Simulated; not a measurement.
# LaHgN3O6, r2SCAN with spin-orbit coupling: a self-consistent calculation at fixed positions

Program: an electronic-structure code (development build), plane waves with its own PAW datasets. The cell is a known structure type with other elements put in, then strained and with its atoms displaced. It was generated, and needn't be a real material.

## Input

Lengths are in Å, energies in eV and positions fractional. Keys for the starting density, mixing and convergence are left out.

```yaml
crystal:
  lattice:
    - [5.220844, -0.133305, 0.077092]
    - [-0.133305, 5.485248, -0.045736]
    - [0.077092, -0.045736, 5.113942]
  atoms:
    - { symbol: La, position: [0.000877, 0.006746, 0.018075] }
    - { symbol: Hg, position: [0.502897, 0.489288, 0.495993] }
    - { symbol: "N", position: [0.024312, 0.501488, 0.495594] }
    - { symbol: "N", position: [0.499727, 0.01759, 0.484414] }
    - { symbol: "N", position: [0.501698, 0.498305, 0.991362] }
    - { symbol: O, position: [0.966751, 0.212041, 0.484665] }
    - { symbol: O, position: [0.013721, 0.76752, 0.522445] }
    - { symbol: O, position: [0.503251, 0.010602, 0.25066] }
    - { symbol: O, position: [0.508118, 0.011281, 0.76708] }
    - { symbol: O, position: [0.231816, 0.508649, 0.995207] }
    - { symbol: O, position: [0.796322, 0.491754, 0.999598] }
kpoints:
  mp_grid: { grid: [4, 4, 4], shift: [0.5, 0.5, 0.0] }
magnetization:
  noncollinear: true
  spin_orbit: true
scf:
  occupations: { method: fermi_dirac }
hamiltonian:
  pseudopotentials: { kind: paw_fr }
  xc: r2scan
total_charge: -1
basis:
  ecutwfc: 500
```

## Result

- Free energy: -24589.1962 eV per cell, -2235.3815 eV per atom (its zero depends on the PAW datasets)
- Energy extrapolated to zero smearing: -24589.0040 eV per cell
- Valence electrons: 83
- k-points at the start of the run: 32
- Spin: spinor wavefunctions, with every site's spin moment under 0.01 μB

Electrons near each atom are the smooth valence density's integral over a sphere (radii in Å: La 1.40, Hg 1.40, N 1.02, O 0.95). The spheres may overlap, only waves up to 11 Å⁻¹ are summed, and the values aren't ionic charges.

| Atom | Electrons |
|---|---|
| La 1 | 8.00 |
| Hg 2 | 18.56 |
| N 3 | 4.77 |
| N 4 | 5.72 |
| N 5 | 4.97 |
| O 6 | 5.54 |
| O 7 | 5.63 |
| O 8 | 6.06 |
| O 9 | 5.59 |
| O 10 | 5.65 |
| O 11 | 5.53 |

Long-wave Fourier components of the smooth valence density, as its integral over the cell times exp(-iG·r), in electrons:

| h k l | d, Å | Re | Im |
|---|---|---|---|
| 0 1 0 | 5.479 | -12.2 | -2.62 |
| 1 0 0 | 5.214 | -11.5 | 0.53 |
| 0 0 1 | 5.112 | -13.2 | -1.06 |
| 1 -1 0 | 3.874 | 4.61 | -1.07 |
| 0 1 -1 | 3.768 | 6.51 | 1.88 |
| 0 1 1 | 3.708 | 3.87 | 0.22 |
| 1 0 1 | 3.705 | 7.93 | -0.30 |
| 1 1 0 | 3.688 | 8.21 | 2.98 |
| 1 0 -1 | 3.598 | 7.44 | -0.29 |
| 1 -1 1 | 3.138 | -1.26 | 0.93 |
| 1 -1 -1 | 3.039 | -3.00 | 1.36 |
| 1 1 1 | 3.005 | -5.04 | -2.12 |
| 1 1 -1 | 2.977 | -2.58 | -1.61 |
| 0 2 0 | 2.740 | 31.9 | -1.51 |

A later search on this cell and these settings reached a state 177 meV per atom lower, so the state above isn't the ground state.
